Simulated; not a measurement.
# Si2O6Ce4, PBE: a self-consistent calculation at fixed positions

Program: an electronic-structure code (development build), plane waves with its own PAW datasets. The cell is a known structure type with other elements put in, then strained and with its atoms displaced. It was generated, and needn't be a real material.

## Input

Lengths are in Å, energies in eV and positions fractional. Keys for the starting density, mixing and convergence are left out.

```yaml
crystal:
  lattice:
    - [-0.22001, 6.406029, -0.036076]
    - [5.688007, -3.396372, 0.06407]
    - [-0.04628, 0.031877, -5.613064]
  atoms:
    - { symbol: Si, position: [0.15421, 0.988025, 0.51475] }
    - { symbol: Si, position: [0.811557, 0.98352, 0.983092] }
    - { symbol: O, position: [0.151961, 0.019693, 0.150799] }
    - { symbol: O, position: [0.866805, 0.987974, 0.635507] }
    - { symbol: Ce, position: [0.54223, 0.375384, 0.96052] }
    - { symbol: Ce, position: [0.491979, 0.636103, 0.49594] }
    - { symbol: Ce, position: [0.154801, 0.655867, 0.95935] }
    - { symbol: Ce, position: [0.85594, 0.37572, 0.455996] }
    - { symbol: O, position: [0.469405, 0.296694, 0.578419] }
    - { symbol: O, position: [0.518486, 0.687547, 0.095175] }
    - { symbol: O, position: [0.169941, 0.696986, 0.575632] }
    - { symbol: O, position: [0.831604, 0.300825, 0.07935] }
kpoints:
  mp_grid: { grid: [4, 3, 3], shift: [0.5, 0.5, 0.5] }
magnetization:
  spin_polarized: false
scf:
  occupations: { method: fermi_dirac }
  lower_state_search: "off"
hamiltonian:
  pseudopotentials: { kind: paw }
  xc: pbe
basis:
  ecutwfc: 420
```

## Result

- Free energy: -30982.7665 eV per cell, -2581.8972 eV per atom (its zero depends on the PAW datasets)
- Energy extrapolated to zero smearing: -30982.3940 eV per cell
- Valence electrons: 92
- k-points at the start of the run: 18
- Spin: not polarised

Electrons near each atom are the smooth valence density's integral over a sphere (radii in Å: Si 1.40, O 0.95, Ce 1.40). The spheres may overlap, only waves up to 11 Å⁻¹ are summed, and the values aren't ionic charges.

| Atom | Electrons |
|---|---|
| Si 1 | 3.54 |
| Si 2 | 3.40 |
| O 3 | 5.54 |
| O 4 | 5.65 |
| Ce 5 | 9.62 |
| Ce 6 | 9.61 |
| Ce 7 | 9.61 |
| Ce 8 | 9.74 |
| O 9 | 5.78 |
| O 10 | 5.75 |
| O 11 | 5.81 |
| O 12 | 5.77 |

Long-wave Fourier components of the smooth valence density, as its integral over the cell times exp(-iG·r), in electrons:

| h k l | d, Å | Re | Im |
|---|---|---|---|
| 1 -1 0 | 5.718 | -2.99 | -2.12 |
| 0 0 1 | 5.612 | -0.92 | 1.45 |
| 0 1 0 | 5.567 | -14.2 | 1.62 |
| 1 0 0 | 5.387 | -2.83 | 0.98 |
| 1 -1 1 | 4.041 | -0.34 | -1.59 |
| 0 1 -1 | 3.984 | 2.08 | -0.44 |
| 1 -1 -1 | 3.970 | -2.55 | -3.06 |
| 0 1 1 | 3.921 | -1.54 | -0.90 |
| 1 0 1 | 3.889 | 0.63 | -1.88 |
| 1 0 -1 | 3.884 | -1.69 | -0.05 |
| 1 -2 0 | 3.311 | 25.8 | 0.56 |
| 2 -1 0 | 3.197 | -23.6 | 0.45 |
| 1 1 0 | 3.118 | 23.8 | -1.56 |
| 1 -2 1 | 2.876 | -16.1 | -0.96 |

This state isn't known to be the ground state.
